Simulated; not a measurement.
# Rh2O4, LDA: a self-consistent calculation at fixed positions

Program: an electronic-structure code (development build), plane waves with its own PAW datasets. The cell is a known structure type with other elements put in, at an estimated volume. It was generated, and needn't be a real material.

## Input

Lengths are in Å, energies in eV and positions fractional. Keys for the starting density, mixing and convergence are left out.

```yaml
crystal:
  lattice:
    - [4.66816598, 0.0, 0.0]
    - [0.0, 4.66816598, 0.0]
    - [0.0, 0.0, 3.06862673]
  atoms:
    - { symbol: Rh, position: [0.0, 0.0, 0.0], spin: 5.0 }
    - { symbol: Rh, position: [0.5, 0.5, 0.5], spin: 5.0 }
    - { symbol: O, position: [0.304, 0.304, 0.0] }
    - { symbol: O, position: [0.696, 0.696, 0.0] }
    - { symbol: O, position: [0.804, 0.196, 0.5] }
    - { symbol: O, position: [0.196, 0.804, 0.5] }
kpoints:
  mp_grid: { grid: [4, 4, 6], shift: [0.0, 0.0, 0.5] }
magnetization:
  spin_polarized: true
scf:
  occupations: { method: fermi_dirac }
hamiltonian:
  pseudopotentials: { kind: paw }
  xc: lda
basis:
  ecutwfc: 420
```

## Result

- Free energy: -14773.1579 eV per cell, -2462.1930 eV per atom (its zero depends on the PAW datasets)
- Energy extrapolated to zero smearing: -14773.0924 eV per cell
- Valence electrons: 58
- k-points at the start of the run: 18
- Spin: collinear, with every site's spin moment under 0.01 μB

Electrons near each atom are the smooth valence density's integral over a sphere (radii in Å: Rh 1.40, O 0.95). The spheres may overlap, only waves up to 11 Å⁻¹ are summed, and the values aren't ionic charges.

| Atom | Electrons |
|---|---|
| Rh 1 | 16.68 |
| Rh 2 | 16.68 |
| O 3 | 5.61 |
| O 4 | 5.61 |
| O 5 | 5.61 |
| O 6 | 5.61 |

Long-wave Fourier components of the smooth valence density, as its integral over the cell times exp(-iG·r), in electrons:

| h k l | d, Å | Re | Im |
|---|---|---|---|
| 1 1 0 | 3.301 | 24.5 | 0.00 |
| 1 -1 0 | 3.301 | 24.5 | 0.00 |
| 0 1 1 | 2.564 | 13.0 | 0.00 |
| 0 1 -1 | 2.564 | 13.0 | 0.00 |
| 1 0 1 | 2.564 | 13.0 | 0.00 |
| 1 0 -1 | 2.564 | 13.0 | 0.00 |
| 0 2 0 | 2.334 | 5.43 | 0.00 |
| 2 0 0 | 2.334 | 5.43 | 0.00 |
| 1 1 1 | 2.248 | -12.1 | 0.00 |
| 1 1 -1 | 2.248 | -12.1 | 0.00 |
| 1 -1 1 | 2.248 | 12.1 | 0.00 |
| 1 -1 -1 | 2.248 | 12.1 | 0.00 |
| 1 2 0 | 2.088 | 7.44 | 0.00 |
| 1 -2 0 | 2.088 | -7.44 | 0.00 |

This state isn't known to be the ground state.
